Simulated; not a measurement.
# SnLiMgPd, PBE with spin-orbit coupling: a self-consistent calculation at fixed positions

Program: an electronic-structure code (development build), plane waves with its own PAW datasets. The cell is strained, with displaced atoms. It was generated, and needn't be a real material.

## Input

Lengths are in Å, energies in eV and positions fractional. Keys for the starting density, mixing and convergence are left out.

```yaml
crystal:
  lattice:
    - [-0.074856, 3.01774, 3.042611]
    - [3.195039, -0.108727, 3.076482]
    - [3.123761, 2.980333, -0.037449]
  atoms:
    - { symbol: Sn, position: [0.922676, 0.987088, 0.095205] }
    - { symbol: Li, position: [0.792832, 0.732631, 0.694563] }
    - { symbol: Mg, position: [0.48738, 0.530742, 0.445148] }
    - { symbol: Pd, position: [0.261388, 0.285278, 0.259973], spin: 1, spin_axis: [0.72349, 0.69028, -0.00867] }
kpoints:
  mp_grid: { grid: [5, 5, 5], shift: [0.0, 0.0, 0.0] }
magnetization:
  noncollinear: true
  spin_orbit: true
scf:
  occupations: { method: gaussian, width: 0.0152 }
hamiltonian:
  pseudopotentials: { kind: paw_fr }
  xc: pbe
basis:
  ecutwfc: 420
```

## Result

- Free energy: -15130.0811 eV per cell, -3782.5203 eV per atom (its zero depends on the PAW datasets)
- Energy extrapolated to zero smearing: -15130.0810 eV per cell
- Valence electrons: 45
- k-points at the start of the run: 125
- Spin: spinor wavefunctions, with every site's spin moment under 0.01 μB

Electrons near each atom are the smooth valence density's integral over a sphere (radii in Å: Sn 1.40, Li 1.40, Mg 1.40, Pd 1.40). The spheres may overlap, only waves up to 11 Å⁻¹ are summed, and the values aren't ionic charges.

| Atom | Electrons |
|---|---|
| Sn 1 | 12.65 |
| Li 2 | 3.38 |
| Mg 3 | 9.40 |
| Pd 4 | 17.63 |

Long-wave Fourier components of the smooth valence density, as the integral over the cell of the density times exp(-iG·r), in electrons:

| h k l | d, Å | Re | Im |
|---|---|---|---|
| 0 1 0 | 3.671 | -1.27 | -8.71 |
| 1 0 0 | 3.615 | 0.28 | -7.43 |
| 0 0 1 | 3.562 | -1.05 | -19.1 |
| 1 1 1 | 3.503 | 6.82 | 8.13 |
| 0 1 1 | 3.194 | 1.21 | -0.59 |
| 1 1 0 | 3.078 | 0.91 | 7.48 |
| 1 0 1 | 3.050 | 1.14 | 3.47 |
| 1 -1 0 | 2.259 | 21.5 | 4.73 |
| 1 0 -1 | 2.218 | 18.4 | 2.64 |
| 1 2 1 | 2.214 | 20.5 | -3.63 |
| 0 1 -1 | 2.192 | 19.5 | -1.15 |
| 1 1 2 | 2.156 | 18.4 | -2.64 |
| 2 1 1 | 2.142 | 19.6 | 0.81 |
| 0 2 1 | 1.940 | 3.08 | 3.02 |

This state isn't known to be the ground state.
